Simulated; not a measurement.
# In2N2Sb, PBE0: a self-consistent calculation at fixed positions

Program: an electronic-structure code (development build), plane waves with its own PAW datasets. The cell is a known structure type with other elements put in, then strained and with its atoms displaced. It was generated, and needn't be a real material.

## Input

Lengths are in Å, energies in eV and positions fractional. Keys for the starting density, mixing and convergence are left out.

```yaml
crystal:
  lattice:
    - [0.037603, 4.051868, -0.056225]
    - [3.984313, 0.037603, 0.08561]
    - [1.875487, 2.133707, -6.228841]
  atoms:
    - { symbol: In, position: [0.342176, 0.338899, 0.305247] }
    - { symbol: In, position: [0.660384, 0.665101, 0.696331] }
    - { symbol: "N", position: [0.734141, 0.250991, 0.508169] }
    - { symbol: "N", position: [0.244134, 0.752715, 0.499722] }
    - { symbol: Sb, position: [0.992576, 0.993376, 0.008488] }
kpoints:
  mp_grid: { grid: [3, 3, 2], shift: [0, 0, 0] }
magnetization:
  spin_polarized: false
scf:
  occupations: { method: fermi_dirac }
hamiltonian:
  pseudopotentials: { kind: paw }
  xc: pbe0
basis:
  ecutwfc: 420
```

## Result

The hybrid ran on the mesh above. Its free energy and density were then corrected to a 5×5×3 mesh, by adding the change that a PBE run showed between the two meshes.

- Free energy: -18451.6125 eV per cell, -3690.3225 eV per atom (its zero depends on the PAW datasets)
- Valence electrons: 51
- k-points at the start of the run: 10
- Spin: not polarised

Electrons near each atom are the smooth valence density's integral over a sphere (radii in Å: In 1.40, N 1.02, Sb 1.40). The spheres may overlap, only waves up to 11 Å⁻¹ are summed, and the values aren't ionic charges.

| Atom | Electrons |
|---|---|
| In 1 | 11.31 |
| In 2 | 11.33 |
| N 3 | 4.54 |
| N 4 | 4.55 |
| Sb 5 | 12.82 |

Long-wave Fourier components of the smooth valence density, as its integral over the cell times exp(-iG·r), in electrons:

| h k l | d, Å | Re | Im |
|---|---|---|---|
| 0 0 1 | 6.237 | -3.89 | -0.42 |
| 1 0 1 | 3.885 | -0.48 | 0.07 |
| 0 1 0 | 3.841 | 1.17 | 0.55 |
| 1 0 0 | 3.820 | 0.48 | 0.55 |
| 0 1 1 | 3.746 | -0.70 | 0.07 |
| 0 0 2 | 3.119 | 4.00 | -1.21 |
| 1 0 2 | 2.944 | 22.8 | -0.76 |
| 0 1 -1 | 2.940 | 22.8 | 0.70 |
| 1 1 1 | 2.867 | 16.2 | -0.28 |
| 1 0 -1 | 2.861 | 22.8 | 0.83 |
| 0 1 2 | 2.815 | 21.4 | -0.82 |
| 1 -1 0 | 2.812 | 16.0 | -0.41 |
| 1 1 0 | 2.616 | 7.83 | 1.14 |
| 1 -1 1 | 2.613 | 8.90 | -0.04 |

This state isn't known to be the ground state.
